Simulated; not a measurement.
# NiMn3N, PBE: a self-consistent calculation at fixed positions

Program: an electronic-structure code (development build), plane waves with its own PAW datasets. The cell is strained, with displaced atoms. It was generated, and needn't be a real material.

## Input

Lengths are in Å, energies in eV and positions fractional. Keys for the starting density, mixing and convergence are left out.

```yaml
crystal:
  lattice:
    - [3.872929, -0.001358, 0.03095]
    - [-0.001358, 3.897278, 0.027871]
    - [0.03095, 0.027871, 3.933959]
  atoms:
    - { symbol: Ni, position: [0.998306, 0.993836, 0.040317] }
    - { symbol: Mn, position: [0.052395, 0.470601, 0.539353] }
    - { symbol: Mn, position: [0.538969, 0.040321, 0.475785] }
    - { symbol: Mn, position: [0.53919, 0.529851, 0.991394] }
    - { symbol: "N", position: [0.518064, 0.504308, 0.472351] }
kpoints:
  mp_grid: { grid: [5, 5, 5], shift: [0.5, 0.5, 0.5] }
magnetization:
  spin_polarized: false
scf:
  occupations: { method: fermi_dirac }
  lower_state_search: "off"
hamiltonian:
  pseudopotentials: { kind: paw }
  xc: pbe
basis:
  ecutwfc: 420
```

## Result

- Free energy: -17919.5034 eV per cell, -3583.9007 eV per atom (its zero depends on the PAW datasets)
- Energy extrapolated to zero smearing: -17919.3569 eV per cell
- Valence electrons: 68
- k-points at the start of the run: 63
- Spin: not polarised

Electrons near each atom are the smooth valence density's integral over a sphere (radii in Å: Ni 1.38, Mn 1.40, N 1.02). The spheres may overlap, only waves up to 11 Å⁻¹ are summed, and the values aren't ionic charges.

| Atom | Electrons |
|---|---|
| Ni 1 | 17.51 |
| Mn 2 | 14.97 |
| Mn 3 | 15.05 |
| Mn 4 | 14.88 |
| N 5 | 5.20 |

Long-wave Fourier components of the smooth valence density, as the integral over the cell of the density times exp(-iG·r), in electrons:

| h k l | d, Å | Re | Im |
|---|---|---|---|
| 0 0 1 | 3.933 | -0.60 | -2.71 |
| 0 1 0 | 3.897 | -0.61 | -2.30 |
| 1 0 0 | 3.873 | -0.53 | 2.52 |
| 0 1 1 | 2.788 | 6.06 | -0.59 |
| 1 0 1 | 2.782 | 7.63 | 3.48 |
| 0 1 -1 | 2.749 | 5.80 | 13.5 |
| 1 -1 0 | 2.748 | 7.48 | 3.55 |
| 1 1 0 | 2.746 | 6.59 | 2.25 |
| 1 0 -1 | 2.738 | 5.34 | 2.45 |
| 1 1 1 | 2.274 | 32.2 | -11.7 |
| 1 -1 1 | 2.254 | 31.2 | -7.86 |
| 1 -1 -1 | 2.251 | 33.3 | -1.12 |
| 1 1 -1 | 2.229 | 30.6 | -3.91 |
| 0 0 2 | 1.967 | 31.6 | -4.79 |

This state isn't known to be the ground state. Spin polarisation was switched off, and a magnetic state may lie much lower.
